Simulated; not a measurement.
# CsO2Co3, r2SCAN: a self-consistent calculation at fixed positions

Program: an electronic-structure code (development build), plane waves with its own PAW datasets. The cell is a known structure type with other elements put in, at an estimated volume. It was generated, and needn't be a real material.

## Input

Lengths are in Å, energies in eV and positions fractional. Keys for the starting density, mixing and convergence are left out.

```yaml
crystal:
  lattice:
    - [2.5936476, 4.49232599, 0.0]
    - [-2.5936476, 4.49232599, 0.0]
    - [0.0, 0.0, 5.3770012]
  atoms:
    - { symbol: Cs, position: [0.0, 0.0, 0.5] }
    - { symbol: O, position: [0.3333, 0.3334, 0.19] }
    - { symbol: O, position: [0.6667, 0.6666, 0.81] }
    - { symbol: Co, position: [0.5, 0.0, 0.0], spin: 3.0 }
    - { symbol: Co, position: [0.5, 0.5, 0.0], spin: -3.0 }
    - { symbol: Co, position: [0.0, 0.5, 0.0], spin: 3.0 }
kpoints:
  mp_grid: { grid: [4, 4, 4], shift: [0.0, 0.0, 0.5] }
magnetization:
  spin_polarized: true
scf:
  occupations: { method: fermi_dirac, width: 0.049 }
hamiltonian:
  pseudopotentials: { kind: paw }
  xc: r2scan
basis:
  ecutwfc: 500
```

## Result

- Free energy: -22216.4741 eV per cell, -3702.7457 eV per atom (its zero depends on the PAW datasets)
- Energy extrapolated to zero smearing: -22216.4741 eV per cell
- Valence electrons: 72
- k-points at the start of the run: 32
- Spin: collinear
- Total spin moment of the cell: about 2.0 μB

Electrons near each atom are the smooth valence density's integral over a sphere (radii in Å: Cs 1.40, O 0.95, Co 1.39). The spheres may overlap, only waves up to 11 Å⁻¹ are summed, and the values aren't ionic charges. The spin moments are the program's own, from other spheres that don't overlap.

| Atom | Electrons | Spin moment, μB |
|---|---|---|
| Cs 1 | 6.73 | -0.01 |
| O 2 | 5.80 | 0.04 |
| O 3 | 5.80 | 0.04 |
| Co 4 | 17.14 | 1.69 |
| Co 5 | 17.16 | -1.62 |
| Co 6 | 17.15 | 1.69 |

Long-wave Fourier components of the smooth valence density, as its integral over the cell times exp(-iG·r), in electrons:

| h k l | d, Å | Re | Im |
|---|---|---|---|
| 0 0 1 | 5.377 | 43.7 | 0.00 |
| 0 1 0 | 4.492 | -14.6 | 0.00 |
| 1 0 0 | 4.492 | -14.6 | 0.00 |
| 1 1 0 | 4.492 | -14.6 | 0.00 |
| 0 1 1 | 3.447 | -26.5 | 0.00 |
| 0 1 -1 | 3.447 | -11.2 | 0.00 |
| 1 0 1 | 3.447 | -26.5 | 0.00 |
| 1 0 -1 | 3.447 | -11.1 | 0.00 |
| 1 1 1 | 3.447 | -11.2 | 0.00 |
| 1 1 -1 | 3.447 | -26.5 | 0.00 |
| 0 0 2 | 2.688 | 31.7 | 0.00 |
| 1 -1 0 | 2.594 | -1.55 | 0.00 |
| 1 2 0 | 2.594 | -1.56 | 0.00 |
| 2 1 0 | 2.594 | -1.51 | 0.00 |

This state isn't known to be the ground state.
